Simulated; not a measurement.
# LuCl2O4H4, LDA with spin-orbit coupling: a self-consistent calculation at fixed positions

Program: an electronic-structure code (development build), plane waves with its own PAW datasets. The cell is a crystal's, with a point defect. It was generated, and needn't be a real material.

## Input

Lengths are in Å, energies in eV and positions fractional. Keys for the starting density, mixing and convergence are left out.

```yaml
crystal:
  lattice:
    - [6.035633, -0.014104, 0.02004]
    - [-0.008013, 3.445794, 0.004558]
    - [-1.625402, 0.01206, 6.200354]
  atoms:
    - { symbol: Lu, position: [0.728786, 0.742869, 0.902885] }
    - { symbol: Cl, position: [0.219694, 0.74695, 0.411876] }
    - { symbol: Cl, position: [0.768665, 0.244319, 0.581146] }
    - { symbol: O, position: [0.104945, 0.7455, 0.90666] }
    - { symbol: O, position: [0.888305, 0.228418, 0.097483] }
    - { symbol: H, position: [0.136858, 0.747219, 0.760698] }
    - { symbol: H, position: [0.864438, 0.246512, 0.238446] }
    - { symbol: O, position: [0.544297, 0.751158, 0.161245] }
    - { symbol: O, position: [0.457016, 0.267785, 0.840127] }
    - { symbol: H, position: [0.640997, 0.762096, 0.290306] }
    - { symbol: H, position: [0.352667, 0.247255, 0.692654] }
kpoints:
  mp_grid: { grid: [3, 5, 3], shift: [0.5, 0.0, 0.5] }
magnetization:
  noncollinear: true
  spin_orbit: true
scf:
  occupations: { method: fermi_dirac }
hamiltonian:
  pseudopotentials: { kind: paw_fr }
  xc: lda
basis:
  ecutwfc: 420
```

## Result

- Free energy: -18880.7579 eV per cell, -1716.4325 eV per atom (its zero depends on the PAW datasets)
- Energy extrapolated to zero smearing: -18880.5783 eV per cell
- Valence electrons: 67
- k-points at the start of the run: 23
- Spin: spinor wavefunctions, with every site's spin moment under 0.01 μB

Electrons near each atom are the smooth valence density's integral over a sphere (radii in Å: Lu 1.40, Cl 1.28, O 0.95, H 0.66). The spheres may overlap, only waves up to 11 Å⁻¹ are summed, and the values aren't ionic charges.

| Atom | Electrons |
|---|---|
| Lu 1 | 23.09 |
| Cl 2 | 5.92 |
| Cl 3 | 6.13 |
| O 4 | 5.57 |
| O 5 | 5.80 |
| H 6 | 0.96 |
| H 7 | 1.08 |
| O 8 | 5.71 |
| O 9 | 5.68 |
| H 10 | 1.29 |
| H 11 | 0.96 |

Long-wave Fourier components of the smooth valence density, as its integral over the cell times exp(-iG·r), in electrons:

| h k l | d, Å | Re | Im |
|---|---|---|---|
| 0 0 1 | 6.206 | 23.1 | 12.3 |
| 1 0 0 | 5.843 | -3.20 | 22.0 |
| 1 0 -1 | 4.912 | 6.91 | 18.8 |
| 1 0 1 | 3.805 | -9.58 | 14.1 |
| 0 1 0 | 3.446 | -0.68 | 18.4 |
| 0 0 2 | 3.103 | 7.05 | 16.3 |
| 1 0 -2 | 3.078 | 8.79 | 7.96 |
| 0 1 1 | 3.016 | -4.44 | 13.0 |
| 0 1 -1 | 3.009 | 3.35 | 15.5 |
| 1 -1 0 | 2.973 | 8.00 | 1.97 |
| 1 1 0 | 2.963 | -6.25 | -1.83 |
| 2 0 -1 | 2.942 | -4.96 | 5.90 |
| 2 0 0 | 2.922 | -13.7 | -4.85 |
| 1 -1 -1 | 2.828 | 5.39 | -8.16 |

A later search on this cell and these settings reached a lower state, so the state above isn't the ground state.
